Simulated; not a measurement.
# PrFe, a composed functional: a self-consistent calculation at fixed positions

Program: an electronic-structure code (development build), plane waves with its own PAW datasets. The cell is a known structure type with other elements put in, at an estimated volume. It was generated, and needn't be a real material.

## Input

Lengths are in Å, energies in eV and positions fractional. Keys for the starting density, mixing and convergence are left out.

```yaml
crystal:
  lattice:
    - [0.0, 2.803971, 2.803971]
    - [2.803971, 0.0, 2.803971]
    - [2.803971, 2.803971, 0.0]
  atoms:
    - { symbol: Pr, position: [0.0, 0.0, 0.0] }
    - { symbol: Fe, position: [0.5, 0.5, 0.5] }
kpoints:
  mp_grid: { grid: [6, 6, 6], shift: [0.0, 0.0, 0.0] }
magnetization:
  spin_polarized: false
scf:
  occupations: { method: fermi_dirac }
  lower_state_search: "off"
hamiltonian:
  pseudopotentials: { kind: paw }
  xc: { exchange: { rpw86: 0.52, pbe: 0.48 }, correlation: vwn5 }
basis:
  ecutwfc: 420
```

## Result

- Free energy: -11554.0079 eV per cell, -5777.0040 eV per atom (its zero depends on the PAW datasets)
- Energy extrapolated to zero smearing: -11553.8920 eV per cell
- Valence electrons: 29
- k-points at the start of the run: 16
- Spin: not polarised

Electrons near each atom are the smooth valence density's integral over a sphere (radii in Å: Pr 1.40, Fe 1.40). The spheres may overlap, only waves up to 11 Å⁻¹ are summed, and the values aren't ionic charges.

| Atom | Electrons |
|---|---|
| Pr 1 | 10.62 |
| Fe 2 | 15.71 |

Long-wave Fourier components of the smooth valence density, as its integral over the cell times exp(-iG·r), in electrons:

| h k l | d, Å | Re | Im |
|---|---|---|---|
| 0 0 1 | 3.238 | -5.81 | 0.00 |
| 0 1 0 | 3.238 | -5.81 | 0.00 |
| 1 0 0 | 3.238 | -5.81 | 0.00 |
| 1 1 1 | 3.238 | -5.81 | 0.00 |
| 0 1 1 | 2.804 | 16.1 | 0.00 |
| 1 0 1 | 2.804 | 16.1 | 0.00 |
| 1 1 0 | 2.804 | 16.1 | 0.00 |
| 0 1 -1 | 1.983 | 10.7 | 0.00 |
| 1 0 -1 | 1.983 | 10.7 | 0.00 |
| 1 1 2 | 1.983 | 10.7 | 0.00 |
| 1 -1 0 | 1.983 | 10.7 | 0.00 |
| 1 2 1 | 1.983 | 10.7 | 0.00 |
| 2 1 1 | 1.983 | 10.7 | 0.00 |
| 0 1 2 | 1.691 | -5.80 | 0.00 |

This state isn't known to be the ground state.
